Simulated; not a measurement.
# Cs2CdBr4, a composed functional: a self-consistent calculation at fixed positions

Program: an electronic-structure code (development build), plane waves with its own PAW datasets. The cell is a known structure type with other elements put in, then strained and with its atoms displaced. It was generated, and needn't be a real material.

## Input

Lengths are in Å, energies in eV and positions fractional. Keys for the starting density, mixing and convergence are left out.

```yaml
crystal:
  lattice:
    - [-0.144495, 5.24136, 0.079434]
    - [5.259957, -0.144495, 0.002234]
    - [2.554146, 2.420975, -8.5007]
  atoms:
    - { symbol: Cs, position: [0.345804, 0.381952, 0.26755] }
    - { symbol: Cs, position: [0.606777, 0.618122, 0.750119] }
    - { symbol: Cd, position: [0.007756, 0.078214, 0.99182] }
    - { symbol: Br, position: [0.168685, 0.226751, 0.694248] }
    - { symbol: Br, position: [0.88901, 0.860819, 0.272515] }
    - { symbol: Br, position: [0.478169, 0.956783, 0.995247] }
    - { symbol: Br, position: [0.086187, 0.477647, 0.010251] }
kpoints:
  mp_grid: { grid: [4, 4, 2], shift: [0.0, 0.0, 0.5] }
magnetization:
  spin_polarized: false
scf:
  occupations: { method: gaussian, width: 0.0221 }
  lower_state_search: "off"
hamiltonian:
  pseudopotentials: { kind: paw }
  xc: { exchange: { rpbe: 0.69, pbe: 0.31 }, correlation: pbe }
basis:
  ecutwfc: 420
```

## Result

- Free energy: -30771.0482 eV per cell, -4395.8640 eV per atom (its zero depends on the PAW datasets)
- Energy extrapolated to zero smearing: -30771.0482 eV per cell
- Valence electrons: 66
- k-points at the start of the run: 16
- Spin: not polarised

Electrons near each atom are the smooth valence density's integral over a sphere (radii in Å: Cs 1.40, Cd 1.40, Br 1.40). The spheres may overlap, only waves up to 11 Å⁻¹ are summed, and the values aren't ionic charges.

| Atom | Electrons |
|---|---|
| Cs 1 | 6.75 |
| Cs 2 | 6.75 |
| Cd 3 | 19.18 |
| Br 4 | 6.18 |
| Br 5 | 6.22 |
| Br 6 | 6.25 |
| Br 7 | 6.53 |

Long-wave Fourier components of the smooth valence density, as its integral over the cell times exp(-iG·r), in electrons:

| h k l | d, Å | Re | Im |
|---|---|---|---|
| 0 0 1 | 8.539 | 27.5 | 0.47 |
| 1 0 0 | 5.047 | 14.9 | -6.61 |
| 0 1 0 | 5.025 | 10.3 | -8.52 |
| 0 1 1 | 5.019 | 15.8 | -7.07 |
| 1 0 1 | 4.962 | 14.2 | -4.96 |
| 0 0 2 | 4.269 | 7.05 | 0.76 |
| 1 0 -1 | 3.912 | 14.4 | -0.36 |
| 0 1 -1 | 3.865 | 11.9 | -4.39 |
| 0 1 2 | 3.857 | 14.6 | -4.93 |
| 1 -1 0 | 3.814 | 23.2 | 11.8 |
| 1 0 2 | 3.796 | 13.5 | -2.52 |
| 1 1 1 | 3.610 | 21.4 | -8.78 |
| 1 -1 -1 | 3.509 | 6.00 | 8.24 |
| 1 -1 1 | 3.456 | 3.13 | 9.14 |

This state isn't known to be the ground state.
